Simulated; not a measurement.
# Cu2Si2Zr, LDA: a self-consistent calculation at fixed positions

Program: an electronic-structure code (development build), plane waves with its own PAW datasets. The cell is a known structure type with other elements put in, then strained and with its atoms displaced. It was generated, and needn't be a real material.

## Input

Lengths are in Å, energies in eV and positions fractional. Keys for the starting density, mixing and convergence are left out.

```yaml
crystal:
  lattice:
    - [0.033806, 3.891757, -0.006259]
    - [3.885703, 0.033806, 0.003441]
    - [1.955658, 1.970233, -4.554357]
  atoms:
    - { symbol: Cu, position: [0.672771, 0.207002, 0.522508] }
    - { symbol: Cu, position: [0.265755, 0.741737, 0.492099] }
    - { symbol: Si, position: [0.381742, 0.377848, 0.217864] }
    - { symbol: Si, position: [0.598424, 0.608618, 0.760055] }
    - { symbol: Zr, position: [0.017525, 0.014173, 0.007688] }
kpoints:
  mp_grid: { grid: [5, 5, 4], shift: [0.5, 0.0, 0.0] }
magnetization:
  spin_polarized: false
scf:
  occupations: { method: cold, width: 0.0313 }
  lower_state_search: "off"
hamiltonian:
  pseudopotentials: { kind: paw }
  xc: lda
basis:
  ecutwfc: 420
```

## Result

- Free energy: -18407.9831 eV per cell, -3681.5966 eV per atom (its zero depends on the PAW datasets)
- Energy extrapolated to zero smearing: -18407.9831 eV per cell
- Valence electrons: 58
- k-points at the start of the run: 51
- Spin: not polarised

Electrons near each atom are the smooth valence density's integral over a sphere (radii in Å: Cu 1.40, Si 1.40, Zr 1.40). The spheres may overlap, only waves up to 11 Å⁻¹ are summed, and the values aren't ionic charges.

| Atom | Electrons |
|---|---|
| Cu 1 | 19.31 |
| Cu 2 | 19.27 |
| Si 3 | 4.05 |
| Si 4 | 4.22 |
| Zr 5 | 10.07 |

Long-wave Fourier components of the smooth valence density, as its integral over the cell times exp(-iG·r), in electrons:

| h k l | d, Å | Re | Im |
|---|---|---|---|
| 0 0 1 | 4.553 | -24.2 | 1.17 |
| 1 0 1 | 3.583 | 10.7 | -0.58 |
| 0 1 0 | 3.576 | 7.93 | -0.22 |
| 1 0 0 | 3.574 | -4.42 | -2.71 |
| 0 1 1 | 3.571 | 4.08 | -1.34 |
| 1 1 1 | 2.774 | -18.6 | -9.18 |
| 1 -1 0 | 2.726 | -20.4 | -0.95 |
| 1 0 2 | 2.397 | 2.09 | -1.06 |
| 0 1 -1 | 2.394 | -0.40 | -1.28 |
| 0 1 2 | 2.390 | 2.52 | -0.87 |
| 1 0 -1 | 2.389 | 14.1 | 2.05 |
| 1 1 2 | 2.370 | 28.3 | 5.29 |
| 1 1 0 | 2.368 | 26.4 | 7.35 |
| 1 -1 1 | 2.342 | 29.5 | -0.64 |

This state isn't known to be the ground state.
